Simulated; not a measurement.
# Ba2Si2Ta2, PBE0: a self-consistent calculation at fixed positions

Program: an electronic-structure code (development build), plane waves with its own PAW datasets. The cell is a known structure type with other elements put in, at an estimated volume. It was generated, and needn't be a real material.

## Input

Lengths are in Å, energies in eV and positions fractional. Keys for the starting density, mixing and convergence are left out.

```yaml
crystal:
  lattice:
    - [2.237364, 3.875224, 0.0]
    - [-2.237364, 3.875224, 0.0]
    - [0.0, 0.0, 9.876632]
  atoms:
    - { symbol: Ba, position: [0.0, 0.0, 0.0] }
    - { symbol: Ba, position: [0.0, 0.0, 0.5] }
    - { symbol: Si, position: [0.3333, 0.3334, 0.25] }
    - { symbol: Si, position: [0.6666, 0.6667, 0.75] }
    - { symbol: Ta, position: [0.3333, 0.3334, 0.75] }
    - { symbol: Ta, position: [0.6666, 0.6667, 0.25] }
kpoints:
  mp_grid: { grid: [3, 3, 1], shift: [0, 0, 0] }
magnetization:
  spin_polarized: false
scf:
  occupations: { method: fermi_dirac, width: 0.0107 }
hamiltonian:
  pseudopotentials: { kind: paw }
  xc: pbe0
basis:
  ecutwfc: 420
```

## Result

The hybrid ran on the mesh above. Its free energy and density were then corrected to a 5×5×2 mesh, by adding the change that a PBE run showed between the two meshes.

- Free energy: -33036.9444 eV per cell, -5506.1574 eV per atom (its zero depends on the PAW datasets)
- Valence electrons: 54
- k-points at the start of the run: 4
- Spin: not polarised

Electrons near each atom are the smooth valence density's integral over a sphere (radii in Å: Ba 1.40, Si 1.40, Ta 1.40). The spheres may overlap, only waves up to 11 Å⁻¹ are summed, and the values aren't ionic charges.

| Atom | Electrons |
|---|---|
| Ba 1 | 7.39 |
| Ba 2 | 7.39 |
| Si 3 | 3.50 |
| Si 4 | 3.50 |
| Ta 5 | 11.04 |
| Ta 6 | 11.04 |

Long-wave Fourier components of the smooth valence density, as its integral over the cell times exp(-iG·r), in electrons:

| h k l | d, Å | Re | Im |
|---|---|---|---|
| 0 0 2 | 4.938 | -12.0 | 0.00 |
| 0 1 0 | 3.875 | -0.34 | 0.00 |
| 1 0 0 | 3.875 | -0.34 | 0.00 |
| 1 1 0 | 3.875 | -0.32 | 0.00 |
| 0 1 1 | 3.607 | 10.6 | 0.00 |
| 0 1 -1 | 3.607 | -10.6 | 0.00 |
| 1 0 1 | 3.607 | 10.6 | 0.00 |
| 1 0 -1 | 3.607 | -10.6 | 0.00 |
| 1 1 1 | 3.607 | -10.5 | 0.00 |
| 1 1 -1 | 3.607 | 10.5 | 0.00 |
| 0 1 2 | 3.049 | 14.7 | 0.00 |
| 0 1 -2 | 3.049 | 14.7 | 0.00 |
| 1 0 2 | 3.049 | 14.7 | 0.00 |
| 1 0 -2 | 3.049 | 14.7 | 0.00 |

This state isn't known to be the ground state.
